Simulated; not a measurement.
# CH3Cl, r2SCAN: a self-consistent calculation at fixed positions

Program: an electronic-structure code (development build), plane waves with its own PAW datasets. The system is an isolated atom, molecule or cluster in a periodic box.

## Input

Lengths are in Å, energies in eV and positions fractional. Keys for the starting density, mixing and convergence are left out.

```yaml
crystal:
  lattice:
    - [10.779261, 0.0, 0.0]
    - [0.0, 10.537283, 0.0]
    - [0.0, 0.0, 11.112978]
  atoms:
    - { symbol: C, position: [0.503256688, 0.489950647, 0.466063615] }
    - { symbol: H, position: [0.541305126, 0.423993368, 0.402028885] }
    - { symbol: Cl, position: [0.585524629, 0.501663109, 0.597971115] }
    - { symbol: H, position: [0.414475371, 0.471813875, 0.48239756] }
    - { symbol: H, position: [0.508360155, 0.576006632, 0.425874185] }
kpoints:
  mp_grid: { grid: [1, 1, 1], shift: [0.0, 0.0, 0.0] }
magnetization:
  spin_polarized: false
scf:
  occupations: { method: fermi_dirac }
  lower_state_search: "off"
hamiltonian:
  pseudopotentials: { kind: paw }
  xc: r2scan
basis:
  ecutwfc: 500
```

## Result

- Free energy: -1383.9022 eV per cell, -276.7804 eV per atom (its zero depends on the PAW datasets)
- Energy extrapolated to zero smearing: -1383.9022 eV per cell
- Valence electrons: 14
- k-points at the start of the run: 1
- Spin: not polarised

Electrons near each atom are the smooth valence density's integral over a sphere (radii in Å: C 1.06, H 0.66, Cl 1.28). The spheres may overlap, only waves up to 11 Å⁻¹ are summed, and the values aren't ionic charges.

| Atom | Electrons |
|---|---|
| C 1 | 4.79 |
| H 2 | 0.90 |
| Cl 3 | 6.43 |
| H 4 | 1.02 |
| H 5 | 0.99 |

Long-wave Fourier components of the smooth valence density, as its integral over the cell times exp(-iG·r), in electrons:

| h k l | d, Å | Re | Im |
|---|---|---|---|
| 0 0 1 | 11.113 | -11.8 | 2.08 |
| 1 0 0 | 10.779 | -12.2 | 3.36 |
| 0 1 0 | 10.537 | -13.1 | -0.34 |
| 1 0 1 | 7.737 | 8.57 | -4.00 |
| 1 0 -1 | 7.737 | 12.1 | -1.11 |
| 0 1 1 | 7.646 | 10.9 | -1.71 |
| 0 1 -1 | 7.646 | 11.2 | 2.30 |
| 1 1 0 | 7.535 | 11.4 | -2.83 |
| 1 -1 0 | 7.535 | 11.5 | -3.43 |
| 1 1 1 | 6.237 | -7.83 | 3.46 |
| 1 1 -1 | 6.237 | -11.5 | 0.76 |
| 1 -1 1 | 6.237 | -8.17 | 4.10 |
| 1 -1 -1 | 6.237 | -11.3 | 1.19 |
| 0 0 2 | 5.556 | 6.64 | -2.41 |

This state isn't known to be the ground state.
